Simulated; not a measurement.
# Hf2Br6, PBE: a self-consistent calculation at fixed positions

Program: an electronic-structure code (development build), plane waves with its own PAW datasets. The cell is a known structure type with other elements put in, then strained and with its atoms displaced. It was generated, and needn't be a real material.

## Input

Lengths are in Å, energies in eV and positions fractional. Keys for the starting density, mixing and convergence are left out.

```yaml
crystal:
  lattice:
    - [7.878514, -0.047018, 0.07898]
    - [-3.979976, 6.6399, 0.091954]
    - [0.045355, 0.087159, 4.446387]
  atoms:
    - { symbol: Hf, position: [0.340466, 0.660317, 0.256047] }
    - { symbol: Hf, position: [0.683539, 0.353439, 0.753849] }
    - { symbol: Br, position: [0.377956, 0.290719, 0.254782] }
    - { symbol: Br, position: [0.087654, 0.373041, 0.740511] }
    - { symbol: Br, position: [0.708182, 0.079412, 0.249239] }
    - { symbol: Br, position: [0.62396, 0.715455, 0.742125] }
    - { symbol: Br, position: [0.919492, 0.624169, 0.250656] }
    - { symbol: Br, position: [0.290488, 0.915229, 0.748217] }
kpoints:
  mp_grid: { grid: [3, 3, 4], shift: [0.0, 0.5, 0.0] }
magnetization:
  spin_polarized: false
scf:
  occupations: { method: fermi_dirac }
  lower_state_search: "off"
hamiltonian:
  pseudopotentials: { kind: paw }
  xc: pbe
basis:
  ecutwfc: 420
```

## Result

- Free energy: -48147.7437 eV per cell, -6018.4680 eV per atom (its zero depends on the PAW datasets)
- Energy extrapolated to zero smearing: -48147.5913 eV per cell
- Valence electrons: 94
- k-points at the start of the run: 19
- Spin: not polarised

Electrons near each atom are the smooth valence density's integral over a sphere (radii in Å: Hf 1.40, Br 1.40). The spheres may overlap, only waves up to 11 Å⁻¹ are summed, and the values aren't ionic charges.

| Atom | Electrons |
|---|---|
| Hf 1 | 23.52 |
| Hf 2 | 23.52 |
| Br 3 | 6.02 |
| Br 4 | 6.03 |
| Br 5 | 6.03 |
| Br 6 | 6.04 |
| Br 7 | 6.04 |
| Br 8 | 6.02 |

Long-wave Fourier components of the smooth valence density, as its integral over the cell times exp(-iG·r), in electrons:

| h k l | d, Å | Re | Im |
|---|---|---|---|
| 1 -1 0 | 6.806 | -22.5 | 1.00 |
| 1 0 0 | 6.730 | -23.3 | 1.47 |
| 0 1 0 | 6.612 | -27.3 | 1.31 |
| 0 0 1 | 4.443 | -1.00 | 0.01 |
| 2 -1 0 | 3.938 | 29.5 | -4.45 |
| 1 -2 0 | 3.868 | 29.8 | 0.94 |
| 1 1 0 | 3.826 | 29.0 | -4.41 |
| 1 0 1 | 3.774 | -27.9 | 3.79 |
| 0 1 1 | 3.757 | 26.3 | -2.21 |
| 1 -1 -1 | 3.725 | -28.5 | -0.27 |
| 1 -1 1 | 3.716 | 28.3 | -2.35 |
| 1 0 -1 | 3.645 | 28.0 | -1.37 |
| 0 1 -1 | 3.622 | -25.3 | 0.28 |
| 2 -2 0 | 3.403 | -24.9 | 1.89 |

This state isn't known to be the ground state.
